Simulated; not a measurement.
# SiGa3, revPBE: a self-consistent calculation at fixed positions

Program: an electronic-structure code (development build), plane waves with its own PAW datasets. The cell is a known structure type with other elements put in, then strained and with its atoms displaced. It was generated, and needn't be a real material.

## Input

Lengths are in Å, energies in eV and positions fractional. Keys for the starting density, mixing and convergence are left out.

```yaml
crystal:
  lattice:
    - [3.991001, 0.020238, -0.015962]
    - [0.020238, 4.000196, 0.006386]
    - [-0.015962, 0.006386, 4.074126]
  atoms:
    - { symbol: Si, position: [0.984396, 0.048863, 0.946287] }
    - { symbol: Ga, position: [0.066295, 0.460668, 0.590214] }
    - { symbol: Ga, position: [0.459655, 0.035804, 0.48048] }
    - { symbol: Ga, position: [0.532639, 0.580362, 0.044055] }
kpoints:
  mp_grid: { grid: [5, 5, 5], shift: [0.0, 0.5, 0.5] }
magnetization:
  spin_polarized: false
scf:
  occupations: { method: fermi_dirac }
  lower_state_search: "off"
hamiltonian:
  pseudopotentials: { kind: paw }
  xc: revpbe
basis:
  ecutwfc: 420
```

## Result

- Free energy: -11997.2621 eV per cell, -2999.3155 eV per atom (its zero depends on the PAW datasets)
- Energy extrapolated to zero smearing: -11997.2402 eV per cell
- Valence electrons: 43
- k-points at the start of the run: 63
- Spin: not polarised

Electrons near each atom are the smooth valence density's integral over a sphere (radii in Å: Si 1.40, Ga 1.40). The spheres may overlap, only waves up to 11 Å⁻¹ are summed, and the values aren't ionic charges.

| Atom | Electrons |
|---|---|
| Si 1 | 3.37 |
| Ga 2 | 12.28 |
| Ga 3 | 12.09 |
| Ga 4 | 12.03 |

Long-wave Fourier components of the smooth valence density, as its integral over the cell times exp(-iG·r), in electrons:

| h k l | d, Å | Re | Im |
|---|---|---|---|
| 0 0 1 | 4.074 | -7.25 | 2.14 |
| 0 1 0 | 4.000 | -7.17 | -0.43 |
| 1 0 0 | 3.991 | -8.75 | -4.50 |
| 1 0 -1 | 2.862 | -7.91 | -1.03 |
| 0 1 1 | 2.859 | -5.72 | 4.36 |
| 0 1 -1 | 2.850 | -10.2 | 10.9 |
| 1 0 1 | 2.840 | -3.69 | 15.0 |
| 1 1 0 | 2.840 | -9.95 | -4.68 |
| 1 -1 0 | 2.811 | -5.49 | 4.31 |
| 1 1 -1 | 2.333 | 22.1 | -1.15 |
| 1 1 1 | 2.326 | 18.0 | -10.4 |
| 1 -1 -1 | 2.322 | 21.7 | 6.16 |
| 1 -1 1 | 2.305 | 16.7 | -2.51 |
| 0 0 2 | 2.037 | 15.7 | -8.30 |

This state isn't known to be the ground state.
